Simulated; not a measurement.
# SiFe2Mn, PBE with spin-orbit coupling: a self-consistent calculation at fixed positions

Program: an electronic-structure code (development build), plane waves with its own PAW datasets. The cell is a known structure type with other elements put in, at an estimated volume. It was generated, and needn't be a real material.

## Input

Lengths are in Å, energies in eV and positions fractional. Keys for the starting density, mixing and convergence are left out.

```yaml
crystal:
  lattice:
    - [0.0, 2.787052, 2.787052]
    - [2.787052, 0.0, 2.787052]
    - [2.787052, 2.787052, 0.0]
  atoms:
    - { symbol: Si, position: [0.5, 0.5, 0.5] }
    - { symbol: Fe, position: [0.25, 0.25, 0.25], spin: 4, spin_axis: [0.70711, 0.70711, 0.0] }
    - { symbol: Fe, position: [0.75, 0.75, 0.75], spin: 4, spin_axis: [0.70711, 0.70711, 0.0] }
    - { symbol: Mn, position: [0.0, 0.0, 0.0], spin: 4.5, spin_axis: [0.70711, 0.70711, 0.0] }
kpoints:
  mp_grid: { grid: [6, 6, 6], shift: [0.0, 0.0, 0.0] }
magnetization:
  noncollinear: true
  spin_orbit: true
scf:
  occupations: { method: methfessel_paxton, width: 0.1431 }
hamiltonian:
  pseudopotentials: { kind: paw_fr }
  xc: pbe
basis:
  ecutwfc: 420
```

## Result

- Free energy: -13497.5093 eV per cell, -3374.3773 eV per atom (its zero depends on the PAW datasets)
- Energy extrapolated to zero smearing: -13497.5075 eV per cell
- Valence electrons: 51
- k-points at the start of the run: 46
- Spin: spinor wavefunctions
- Total spin moment of the cell: about (2.1, 2.1, 0.0) μB

Electrons near each atom are the smooth valence density's integral over a sphere (radii in Å: Si 1.40, Fe 1.40, Mn 1.40). The spheres may overlap, only waves up to 11 Å⁻¹ are summed, and the values aren't ionic charges. The spin moments are the program's own, under a smooth weight round each atom that overlaps its neighbours', so an atom can show some of a neighbour's spin and they needn't add up to the total.

| Atom | Electrons | Spin moment (x, y, z), μB |
|---|---|---|
| Si 1 | 4.01 | -0.01, -0.01, 0.00 |
| Fe 2 | 16.37 | 0.22, 0.22, 0.00 |
| Fe 3 | 16.37 | 0.22, 0.22, 0.00 |
| Mn 4 | 15.09 | 1.65, 1.65, 0.00 |

Long-wave Fourier components of the smooth valence density, as its integral over the cell times exp(-iG·r), in electrons:

| h k l | d, Å | Re | Im |
|---|---|---|---|
| 0 0 1 | 3.218 | 9.55 | 0.00 |
| 0 1 0 | 3.218 | 9.55 | 0.00 |
| 1 0 0 | 3.218 | 9.55 | 0.00 |
| 1 1 1 | 3.218 | 9.55 | 0.00 |
| 0 1 1 | 2.787 | -11.2 | 0.00 |
| 1 0 1 | 2.787 | -11.2 | 0.00 |
| 1 1 0 | 2.787 | -11.2 | 0.00 |
| 0 1 -1 | 1.971 | 23.8 | 0.00 |
| 1 0 -1 | 1.971 | 23.8 | 0.00 |
| 1 1 2 | 1.971 | 23.8 | 0.00 |
| 1 2 1 | 1.971 | 23.8 | 0.00 |
| 1 -1 0 | 1.971 | 23.8 | 0.00 |
| 2 1 1 | 1.971 | 23.8 | 0.00 |
| 0 1 2 | 1.681 | 6.27 | 0.00 |

This state isn't known to be the ground state.
